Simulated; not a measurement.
# CeNiGa, r2SCAN: a self-consistent calculation at fixed positions

Program: an electronic-structure code (development build), plane waves with its own PAW datasets. The cell is a known structure type with other elements put in, at an estimated volume. It was generated, and needn't be a real material.

## Input

Lengths are in Å, energies in eV and positions fractional. Keys for the starting density, mixing and convergence are left out.

```yaml
crystal:
  lattice:
    - [0.0, 3.044205, 3.044205]
    - [3.044205, 0.0, 3.044205]
    - [3.044205, 3.044205, 0.0]
  atoms:
    - { symbol: Ce, position: [0.5, 0.5, 0.5] }
    - { symbol: Ni, position: [0.25, 0.25, 0.25] }
    - { symbol: Ga, position: [0.0, 0.0, 0.0] }
kpoints:
  mp_grid: { grid: [5, 5, 5], shift: [0.0, 0.0, 0.0] }
magnetization:
  spin_polarized: false
scf:
  occupations: { method: fermi_dirac, width: 0.0983 }
  lower_state_search: "off"
hamiltonian:
  pseudopotentials: { kind: paw }
  xc: r2scan
basis:
  ecutwfc: 500
```

## Result

- Free energy: -16226.5800 eV per cell, -5408.8600 eV per atom (its zero depends on the PAW datasets)
- Energy extrapolated to zero smearing: -16226.5193 eV per cell
- Valence electrons: 43
- k-points at the start of the run: 10
- Spin: not polarised

Electrons near each atom are the smooth valence density's integral over a sphere (radii in Å: Ce 1.40, Ni 1.38, Ga 1.40). The spheres may overlap, only waves up to 11 Å⁻¹ are summed, and the values aren't ionic charges.

| Atom | Electrons |
|---|---|
| Ce 1 | 9.58 |
| Ni 2 | 18.01 |
| Ga 3 | 12.22 |

Long-wave Fourier components of the smooth valence density, as the integral over the cell of the density times exp(-iG·r), in electrons:

| h k l | d, Å | Re | Im |
|---|---|---|---|
| 0 0 1 | 3.515 | 4.10 | -14.7 |
| 0 1 0 | 3.515 | 4.10 | -14.7 |
| 1 0 0 | 3.515 | 4.10 | -14.7 |
| 1 1 1 | 3.515 | 4.10 | 14.7 |
| 0 1 1 | 3.044 | 0.07 | 0.00 |
| 1 0 1 | 3.044 | 0.07 | 0.00 |
| 1 1 0 | 3.044 | 0.07 | 0.00 |
| 1 2 1 | 2.153 | 20.3 | 0.00 |
| 2 1 1 | 2.153 | 20.3 | 0.00 |
| 0 1 -1 | 2.153 | 20.3 | 0.00 |
| 1 0 -1 | 2.153 | 20.3 | 0.00 |
| 1 1 2 | 2.153 | 20.3 | 0.00 |
| 1 -1 0 | 2.153 | 20.3 | 0.00 |
| 0 1 2 | 1.836 | 5.58 | 9.61 |

This state isn't known to be the ground state. Spin polarisation was switched off, and a magnetic state may lie much lower.
